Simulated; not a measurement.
# PrEr3, a composed functional: a self-consistent calculation at fixed positions

Program: an electronic-structure code (development build), plane waves with its own PAW datasets. The cell is a known structure type with other elements put in, at an estimated volume. It was generated, and needn't be a real material.

## Input

Lengths are in Å, energies in eV and positions fractional. Keys for the starting density, mixing and convergence are left out.

```yaml
crystal:
  lattice:
    - [4.70574, 0.0, 0.0]
    - [0.0, 4.70574, 0.0]
    - [0.0, 0.0, 4.70574]
  atoms:
    - { symbol: Pr, position: [0.0, 0.0, 0.0] }
    - { symbol: Er, position: [0.0, 0.5, 0.5] }
    - { symbol: Er, position: [0.5, 0.0, 0.5] }
    - { symbol: Er, position: [0.5, 0.5, 0.0] }
kpoints:
  mp_grid: { grid: [4, 4, 4], shift: [0.0, 0.0, 0.0] }
magnetization:
  spin_polarized: false
scf:
  occupations: { method: fermi_dirac, width: 0.0961 }
  lower_state_search: "off"
hamiltonian:
  pseudopotentials: { kind: paw }
  xc: { exchange: { slater: 0.14, b88: 0.86 }, correlation: lda }
basis:
  ecutwfc: 420
```

## Result

- Free energy: -43439.4423 eV per cell, -10859.8606 eV per atom (its zero depends on the PAW datasets)
- Energy extrapolated to zero smearing: -43438.6686 eV per cell
- Valence electrons: 79
- k-points at the start of the run: 10
- Spin: not polarised

Electrons near each atom are the smooth valence density's integral over a sphere (radii in Å: Pr 1.40, Er 1.40). The spheres may overlap, only waves up to 11 Å⁻¹ are summed, and the values aren't ionic charges.

| Atom | Electrons |
|---|---|
| Pr 1 | 10.68 |
| Er 2 | 20.23 |
| Er 3 | 20.23 |
| Er 4 | 20.23 |

Long-wave Fourier components of the smooth valence density, as its integral over the cell times exp(-iG·r), in electrons:

| h k l | d, Å | Re | Im |
|---|---|---|---|
| 0 0 1 | 4.706 | -9.17 | 0.00 |
| 0 1 0 | 4.706 | -9.17 | 0.00 |
| 1 0 0 | 4.706 | -9.17 | 0.00 |
| 0 1 1 | 3.328 | -9.09 | 0.00 |
| 0 1 -1 | 3.328 | -9.09 | 0.00 |
| 1 0 1 | 3.328 | -9.09 | 0.00 |
| 1 0 -1 | 3.328 | -9.09 | 0.00 |
| 1 1 0 | 3.328 | -9.09 | 0.00 |
| 1 -1 0 | 3.328 | -9.09 | 0.00 |
| 1 1 1 | 2.717 | 45.6 | 0.00 |
| 1 1 -1 | 2.717 | 45.6 | 0.00 |
| 1 -1 1 | 2.717 | 45.6 | 0.00 |
| 1 -1 -1 | 2.717 | 45.6 | 0.00 |
| 0 0 2 | 2.353 | 40.1 | 0.00 |

This state isn't known to be the ground state.
